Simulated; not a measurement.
# Li2K2Se2, r2SCAN: a self-consistent calculation at fixed positions

Program: an electronic-structure code (development build), plane waves with its own PAW datasets. The cell matches entry 7222979 of the Crystallography Open Database, at 1.041 times its volume per atom.

## Input

Lengths are in Å, energies in eV and positions fractional. Keys for the starting density, mixing and convergence are left out.

```yaml
crystal:
  lattice:
    - [4.578207, 0.0, 0.0]
    - [0.0, 4.578207, 0.0]
    - [0.0, 0.0, 7.339119]
  atoms:
    - { symbol: Li, position: [0.75, 0.25, 0.0] }
    - { symbol: Li, position: [0.25, 0.75, 0.0] }
    - { symbol: K, position: [0.25, 0.25, 0.6453] }
    - { symbol: K, position: [0.75, 0.75, 0.3547] }
    - { symbol: Se, position: [0.25, 0.25, 0.1996] }
    - { symbol: Se, position: [0.75, 0.75, 0.8004] }
kpoints:
  mp_grid: { grid: [4, 4, 3], shift: [0.0, 0.0, 0.5] }
magnetization:
  spin_polarized: false
scf:
  occupations: { method: fermi_dirac, width: 0.0953 }
  lower_state_search: "off"
hamiltonian:
  pseudopotentials: { kind: paw }
  xc: r2scan
basis:
  ecutwfc: 500
```

## Result

- Free energy: -14459.8657 eV per cell, -2409.9776 eV per atom (its zero depends on the PAW datasets)
- Energy extrapolated to zero smearing: -14459.8657 eV per cell
- Valence electrons: 56
- k-points at the start of the run: 12
- Spin: not polarised

Electrons near each atom are the smooth valence density's integral over a sphere (radii in Å: Li 1.40, K 1.40, Se 1.40). The spheres may overlap, only waves up to 11 Å⁻¹ are summed, and the values aren't ionic charges.

| Atom | Electrons |
|---|---|
| Li 1 | 2.61 |
| Li 2 | 2.61 |
| K 3 | 7.84 |
| K 4 | 7.84 |
| Se 5 | 15.06 |
| Se 6 | 15.06 |

Long-wave Fourier components of the smooth valence density, as the integral over the cell of the density times exp(-iG·r), in electrons:

| h k l | d, Å | Re | Im |
|---|---|---|---|
| 0 0 1 | 7.339 | 5.05 | 0.00 |
| 0 1 1 | 3.884 | -14.5 | 0.00 |
| 0 1 -1 | 3.884 | 14.5 | 0.00 |
| 1 0 1 | 3.884 | -14.5 | 0.00 |
| 1 0 -1 | 3.884 | 14.5 | 0.00 |
| 0 0 2 | 3.670 | -19.0 | 0.00 |
| 1 1 0 | 3.237 | -30.0 | 0.00 |
| 1 -1 0 | 3.237 | 30.0 | 0.00 |
| 1 1 1 | 2.962 | 3.05 | 0.00 |
| 1 1 -1 | 2.962 | 3.05 | 0.00 |
| 1 -1 1 | 2.962 | -3.05 | 0.00 |
| 1 -1 -1 | 2.962 | -3.05 | 0.00 |
| 0 1 2 | 2.863 | -21.9 | 0.00 |
| 0 1 -2 | 2.863 | 21.9 | 0.00 |

This state isn't known to be the ground state.
